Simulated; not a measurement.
# Th, a composed functional: a self-consistent calculation at fixed positions

Program: an electronic-structure code (development build), plane waves with its own PAW datasets. The system is an isolated atom, molecule or cluster in a periodic box.

## Input

Lengths are in Å, energies in eV and positions fractional. Keys for the starting density, mixing and convergence are left out.

```yaml
crystal:
  lattice:
    - [10.773386, 0.0, 0.0]
    - [0.0, 9.147819, 0.0]
    - [0.0, 0.0, 9.261221]
  atoms:
    - { symbol: Th, position: [0.294165, 0.100206, 0.88147] }
kpoints:
  mp_grid: { grid: [1, 1, 1], shift: [0.0, 0.0, 0.0] }
magnetization:
  spin_polarized: false
scf:
  occupations: { method: fermi_dirac }
  lower_state_search: "off"
hamiltonian:
  pseudopotentials: { kind: paw }
  xc: { exchange: r2scan, correlation: pbe }
basis:
  ecutwfc: 500
```

## Result

- Free energy: -13235.0182 eV per cell, -13235.0182 eV per atom (its zero depends on the PAW datasets)
- Energy extrapolated to zero smearing: -13234.8204 eV per cell
- Valence electrons: 12
- k-points at the start of the run: 1
- Spin: not polarised

Electrons near each atom are the smooth valence density's integral over a sphere (radii in Å: Th 1.40). The spheres may overlap, only waves up to 11 Å⁻¹ are summed, and the values aren't ionic charges.

| Atom | Electrons |
|---|---|
| Th 1 | 8.32 |

Long-wave Fourier components of the smooth valence density, as its integral over the cell times exp(-iG·r), in electrons:

| h k l | d, Å | Re | Im |
|---|---|---|---|
| 1 0 0 | 10.773 | -2.93 | -10.3 |
| 0 0 1 | 9.261 | 7.54 | 6.95 |
| 0 1 0 | 9.148 | 8.26 | -6.02 |
| 1 0 1 | 7.023 | 4.15 | -8.22 |
| 1 0 -1 | 7.023 | -7.86 | -4.80 |
| 1 1 0 | 6.973 | -7.23 | -5.65 |
| 1 -1 0 | 6.973 | 3.16 | -8.61 |
| 0 1 1 | 6.508 | 8.76 | 1.01 |
| 0 1 -1 | 6.508 | 1.72 | -8.65 |
| 1 1 1 | 5.571 | -1.29 | -7.87 |
| 1 1 -1 | 5.571 | -7.94 | 0.65 |
| 1 -1 1 | 5.571 | 7.09 | -3.64 |
| 1 -1 -1 | 5.571 | -3.05 | -7.36 |
| 2 0 0 | 5.387 | -6.74 | 4.18 |

This state isn't known to be the ground state.
